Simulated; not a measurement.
# IrTm, PBE: a self-consistent calculation at fixed positions

Program: an electronic-structure code (development build), plane waves with its own PAW datasets. The cell is a known structure type with other elements put in, then strained and with its atoms displaced. It was generated, and needn't be a real material.

## Input

Lengths are in Å, energies in eV and positions fractional. Keys for the starting density, mixing and convergence are left out.

```yaml
crystal:
  lattice:
    - [3.392107, -0.014853, -0.004015]
    - [-0.014853, 3.462196, -0.001028]
    - [-0.004015, -0.001028, 3.373387]
  atoms:
    - { symbol: Ir, position: [0.021247, 0.911165, 0.913828] }
    - { symbol: Tm, position: [0.549104, 0.518428, 0.509864] }
kpoints:
  mp_grid: { grid: [5, 5, 5], shift: [0.0, 0.0, 0.5] }
magnetization:
  spin_polarized: false
scf:
  occupations: { method: fermi_dirac }
  lower_state_search: "off"
hamiltonian:
  pseudopotentials: { kind: paw }
  xc: pbe
basis:
  ecutwfc: 420
```

## Result

- Free energy: -24847.0214 eV per cell, -12423.5107 eV per atom (its zero depends on the PAW datasets)
- Energy extrapolated to zero smearing: -24846.8233 eV per cell
- Valence electrons: 40
- k-points at the start of the run: 63
- Spin: not polarised

Electrons near each atom are the smooth valence density's integral over a sphere (radii in Å: Ir 1.40, Tm 1.40). The spheres may overlap, only waves up to 11 Å⁻¹ are summed, and the values aren't ionic charges.

| Atom | Electrons |
|---|---|
| Ir 1 | 15.99 |
| Tm 2 | 21.21 |

Long-wave Fourier components of the smooth valence density, as its integral over the cell times exp(-iG·r), in electrons:

| h k l | d, Å | Re | Im |
|---|---|---|---|
| 0 1 0 | 3.462 | -7.32 | 8.02 |
| 1 0 0 | 3.392 | -4.99 | 3.65 |
| 0 0 1 | 3.373 | -7.24 | 6.83 |
| 1 -1 0 | 2.433 | 19.4 | -7.58 |
| 0 1 -1 | 2.417 | 21.4 | -0.60 |
| 0 1 1 | 2.415 | 16.8 | 4.49 |
| 1 1 0 | 2.413 | 19.3 | -2.41 |
| 1 0 -1 | 2.395 | 19.1 | -8.08 |
| 1 0 1 | 2.389 | 19.5 | -1.84 |
| 1 -1 -1 | 1.975 | -9.51 | -3.69 |
| 1 -1 1 | 1.972 | -5.61 | 2.05 |
| 1 1 -1 | 1.964 | -5.21 | 3.39 |
| 1 1 1 | 1.960 | -6.98 | 9.75 |
| 0 2 0 | 1.731 | 11.4 | 1.51 |

This state isn't known to be the ground state.
